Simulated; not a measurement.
# Ba2B11, PBE: a self-consistent calculation at fixed positions

Program: an electronic-structure code (development build), plane waves with its own PAW datasets. The cell is a crystal's, with a point defect. It was generated, and needn't be a real material.

## Input

Lengths are in Å, energies in eV and positions fractional. Keys for the starting density, mixing and convergence are left out.

```yaml
crystal:
  lattice:
    - [8.04787, 0.391964, -0.172027]
    - [0.195982, 4.266748, 0.113365]
    - [-0.086013, 0.113365, 4.219529]
  atoms:
    - { symbol: Ba, position: [0.998814, 0.995778, 0.000529] }
    - { symbol: Ba, position: [0.499818, 0.996254, 0.998353] }
    - { symbol: B, position: [0.103366, 0.498181, 0.504557] }
    - { symbol: B, position: [0.605191, 0.499895, 0.499158] }
    - { symbol: B, position: [0.247748, 0.207167, 0.501522] }
    - { symbol: B, position: [0.750387, 0.19766, 0.497647] }
    - { symbol: B, position: [0.396317, 0.494565, 0.505644] }
    - { symbol: B, position: [0.898044, 0.503428, 0.499649] }
    - { symbol: B, position: [0.2508, 0.790931, 0.497649] }
    - { symbol: B, position: [0.751379, 0.798233, 0.491965] }
    - { symbol: B, position: [0.752137, 0.494025, 0.214363] }
    - { symbol: B, position: [0.245867, 0.502271, 0.782394] }
    - { symbol: B, position: [0.753269, 0.500437, 0.798565] }
kpoints:
  mp_grid: { grid: [3, 4, 4], shift: [0.0, 0.0, 0.5] }
magnetization:
  spin_polarized: false
scf:
  occupations: { method: gaussian, width: 0.2682 }
  lower_state_search: "off"
hamiltonian:
  pseudopotentials: { kind: paw }
  xc: pbe
basis:
  ecutwfc: 420
```

## Result

- Free energy: -13614.6041 eV per cell, -1047.2772 eV per atom (its zero depends on the PAW datasets)
- Energy extrapolated to zero smearing: -13614.5615 eV per cell
- Valence electrons: 53
- k-points at the start of the run: 24
- Spin: not polarised

Electrons near each atom are the smooth valence density's integral over a sphere (radii in Å: Ba 1.40, B 1.15). The spheres may overlap, only waves up to 11 Å⁻¹ are summed, and the values aren't ionic charges.

| Atom | Electrons |
|---|---|
| Ba 1 | 7.50 |
| Ba 2 | 7.51 |
| B 3 | 3.59 |
| B 4 | 3.68 |
| B 5 | 3.33 |
| B 6 | 3.54 |
| B 7 | 3.43 |
| B 8 | 3.74 |
| B 9 | 3.38 |
| B 10 | 3.57 |
| B 11 | 3.66 |
| B 12 | 3.40 |
| B 13 | 3.46 |

Long-wave Fourier components of the smooth valence density, as its integral over the cell times exp(-iG·r), in electrons:

| h k l | d, Å | Re | Im |
|---|---|---|---|
| 1 0 0 | 8.015 | 0.25 | 2.75 |
| 0 1 0 | 4.247 | -0.91 | 0.21 |
| 0 0 1 | 4.212 | -3.91 | 1.97 |
| 2 0 0 | 4.008 | -1.14 | 0.12 |
| 1 1 0 | 3.912 | -0.16 | -1.77 |
| 1 0 -1 | 3.800 | -2.17 | 0.62 |
| 1 0 1 | 3.660 | 2.01 | 0.60 |
| 1 -1 0 | 3.612 | -0.15 | -1.66 |
| 0 1 1 | 3.079 | 10.4 | -1.27 |
| 2 1 0 | 3.066 | 8.11 | 0.24 |
| 2 0 -1 | 2.972 | 9.74 | 1.26 |
| 1 1 1 | 2.910 | -1.37 | -0.66 |
| 0 1 -1 | 2.910 | 9.39 | 1.52 |
| 1 -1 -1 | 2.840 | 1.22 | -0.44 |

This state isn't known to be the ground state.
